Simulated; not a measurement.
# Mn2VGa, r2SCAN: a self-consistent calculation at fixed positions

Program: an electronic-structure code (development build), plane waves with its own PAW datasets. The cell is a crystal's, with a point defect. It was generated, and needn't be a real material.

## Input

Lengths are in Å, energies in eV and positions fractional. Keys for the starting density, mixing and convergence are left out.

```yaml
crystal:
  lattice:
    - [-0.039166, 3.023196, 3.005452]
    - [2.949443, 0.000518, 2.965768]
    - [2.973748, 3.007816, -0.023786]
  atoms:
    - { symbol: Mn, position: [0.252831, 0.227017, 0.289565] }
    - { symbol: V, position: [0.731404, 0.747281, 0.741272] }
    - { symbol: Mn, position: [0.48772, 0.528236, 0.475348] }
    - { symbol: Ga, position: [0.01422, 0.954535, 0.012743] }
kpoints:
  mp_grid: { grid: [5, 5, 5], shift: [0.5, 0.5, 0.5] }
magnetization:
  spin_polarized: false
scf:
  occupations: { method: cold, width: 0.0187 }
  lower_state_search: "off"
hamiltonian:
  pseudopotentials: { kind: paw }
  xc: r2scan
basis:
  ecutwfc: 500
```

## Result

- Free energy: -14513.8611 eV per cell, -3628.4653 eV per atom (its zero depends on the PAW datasets)
- Energy extrapolated to zero smearing: -14513.8611 eV per cell
- Valence electrons: 56
- k-points at the start of the run: 63
- Spin: not polarised

Electrons near each atom are the smooth valence density's integral over a sphere (radii in Å: Mn 1.40, V 1.40, Ga 1.40). The spheres may overlap, only waves up to 11 Å⁻¹ are summed, and the values aren't ionic charges.

| Atom | Electrons |
|---|---|
| Mn 1 | 14.72 |
| V 2 | 12.32 |
| Mn 3 | 14.71 |
| Ga 4 | 12.48 |

Long-wave Fourier components of the smooth valence density, as the integral over the cell of the density times exp(-iG·r), in electrons:

| h k l | d, Å | Re | Im |
|---|---|---|---|
| 1 0 0 | 3.498 | -2.80 | -3.96 |
| 0 0 1 | 3.474 | -4.71 | -4.34 |
| 1 1 1 | 3.437 | 1.58 | 2.74 |
| 0 1 0 | 3.437 | -0.24 | 2.73 |
| 1 0 1 | 3.015 | 0.84 | 2.20 |
| 1 1 0 | 2.997 | 0.70 | -1.72 |
| 0 1 1 | 2.981 | 0.65 | 2.12 |
| 1 0 -1 | 2.136 | 28.9 | 1.51 |
| 2 1 1 | 2.131 | 28.7 | 1.95 |
| 1 -1 0 | 2.125 | 28.2 | -1.35 |
| 0 1 -1 | 2.120 | 27.5 | 2.82 |
| 1 1 2 | 2.115 | 28.0 | 0.49 |
| 1 2 1 | 2.091 | 27.9 | 3.24 |
| 2 0 1 | 1.824 | 3.19 | -2.11 |

This state isn't known to be the ground state. Spin polarisation was switched off, and a magnetic state may lie much lower.
